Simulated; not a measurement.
# HCu3, PBE: a self-consistent calculation at fixed positions

Program: an electronic-structure code (development build), plane waves with its own PAW datasets. The cell is a known structure type with other elements put in, at an estimated volume. It was generated, and needn't be a real material.

## Input

Lengths are in Å, energies in eV and positions fractional. Keys for the starting density, mixing and convergence are left out.

```yaml
crystal:
  lattice:
    - [3.474879, 0.0, 0.0]
    - [0.0, 3.474879, 0.0]
    - [0.0, 0.0, 3.474879]
  atoms:
    - { symbol: H, position: [0.0, 0.0, 0.0] }
    - { symbol: Cu, position: [0.0, 0.5, 0.5] }
    - { symbol: Cu, position: [0.5, 0.0, 0.5] }
    - { symbol: Cu, position: [0.5, 0.5, 0.0] }
kpoints:
  mp_grid: { grid: [5, 5, 5], shift: [0.5, 0.5, 0.5] }
magnetization:
  spin_polarized: false
scf:
  occupations: { method: cold, width: 0.0235 }
  lower_state_search: "off"
hamiltonian:
  pseudopotentials: { kind: paw }
  xc: pbe
basis:
  ecutwfc: 420
```

## Result

- Free energy: -19889.6326 eV per cell, -4972.4082 eV per atom (its zero depends on the PAW datasets)
- Energy extrapolated to zero smearing: -19889.6321 eV per cell
- Valence electrons: 58
- k-points at the start of the run: 10
- Spin: not polarised

Electrons near each atom are the smooth valence density's integral over a sphere (radii in Å: H 0.66, Cu 1.40). The spheres may overlap, only waves up to 11 Å⁻¹ are summed, and the values aren't ionic charges.

| Atom | Electrons |
|---|---|
| H 1 | 0.46 |
| Cu 2 | 18.86 |
| Cu 3 | 18.86 |
| Cu 4 | 18.86 |

Long-wave Fourier components of the smooth valence density, as its integral over the cell times exp(-iG·r), in electrons:

| h k l | d, Å | Re | Im |
|---|---|---|---|
| 0 0 1 | 3.475 | -14.8 | 0.00 |
| 0 1 0 | 3.475 | -14.8 | 0.00 |
| 1 0 0 | 3.475 | -14.8 | 0.00 |
| 0 1 1 | 2.457 | -12.6 | 0.00 |
| 0 1 -1 | 2.457 | -12.6 | 0.00 |
| 1 0 1 | 2.457 | -12.6 | 0.00 |
| 1 0 -1 | 2.457 | -12.6 | 0.00 |
| 1 1 0 | 2.457 | -12.6 | 0.00 |
| 1 -1 0 | 2.457 | -12.6 | 0.00 |
| 1 1 1 | 2.006 | 34.5 | 0.00 |
| 1 1 -1 | 2.006 | 34.5 | 0.00 |
| 1 -1 1 | 2.006 | 34.5 | 0.00 |
| 1 -1 -1 | 2.006 | 34.5 | 0.00 |
| 0 0 2 | 1.737 | 30.4 | 0.00 |

This state isn't known to be the ground state.
